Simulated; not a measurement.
# Se, a composed functional: a self-consistent calculation at fixed positions

Program: an electronic-structure code (development build), plane waves with its own PAW datasets. The system is an isolated atom, molecule or cluster in a periodic box.

## Input

Lengths are in Å, energies in eV and positions fractional. Keys for the starting density, mixing and convergence are left out.

```yaml
crystal:
  lattice:
    - [11.440781, 0.0, 0.0]
    - [0.0, 9.368405, 0.0]
    - [0.0, 0.0, 10.92472]
  atoms:
    - { symbol: Se, position: [0.622158, 0.557426, 0.349159] }
kpoints:
  mp_grid: { grid: [1, 1, 1], shift: [0.0, 0.0, 0.0] }
magnetization:
  spin_polarized: false
scf:
  occupations: { method: fermi_dirac, width: 0.0312 }
  lower_state_search: "off"
hamiltonian:
  pseudopotentials: { kind: paw }
  xc: { exchange: r2scan, correlation: pbe }
basis:
  ecutwfc: 500
```

## Result

- Free energy: -5473.6505 eV per cell, -5473.6505 eV per atom (its zero depends on the PAW datasets)
- Energy extrapolated to zero smearing: -5473.5909 eV per cell
- Valence electrons: 16
- k-points at the start of the run: 1
- Spin: not polarised

Electrons near each atom are the smooth valence density's integral over a sphere (radii in Å: Se 1.40). The spheres may overlap, only waves up to 11 Å⁻¹ are summed, and the values aren't ionic charges.

| Atom | Electrons |
|---|---|
| Se 1 | 14.48 |

Long-wave Fourier components of the smooth valence density, as its integral over the cell times exp(-iG·r), in electrons:

| h k l | d, Å | Re | Im |
|---|---|---|---|
| 1 0 0 | 11.441 | -11.1 | 10.7 |
| 0 0 1 | 10.925 | -9.00 | -12.5 |
| 0 1 0 | 9.368 | -14.2 | 5.38 |
| 1 0 1 | 7.901 | 14.7 | 2.68 |
| 1 0 -1 | 7.901 | -2.15 | -14.8 |
| 1 1 0 | 7.248 | 6.32 | -13.3 |
| 1 -1 0 | 7.248 | 13.6 | -5.84 |
| 0 1 1 | 7.112 | 12.2 | 8.15 |
| 0 1 -1 | 7.112 | 3.81 | -14.2 |
| 1 1 1 | 6.040 | -14.0 | 2.56 |
| 1 1 -1 | 6.040 | 6.91 | 12.5 |
| 1 -1 1 | 6.040 | -12.2 | -7.35 |
| 1 -1 -1 | 6.040 | -3.06 | 13.9 |
| 2 0 0 | 5.720 | 0.50 | -14.1 |

This state isn't known to be the ground state.
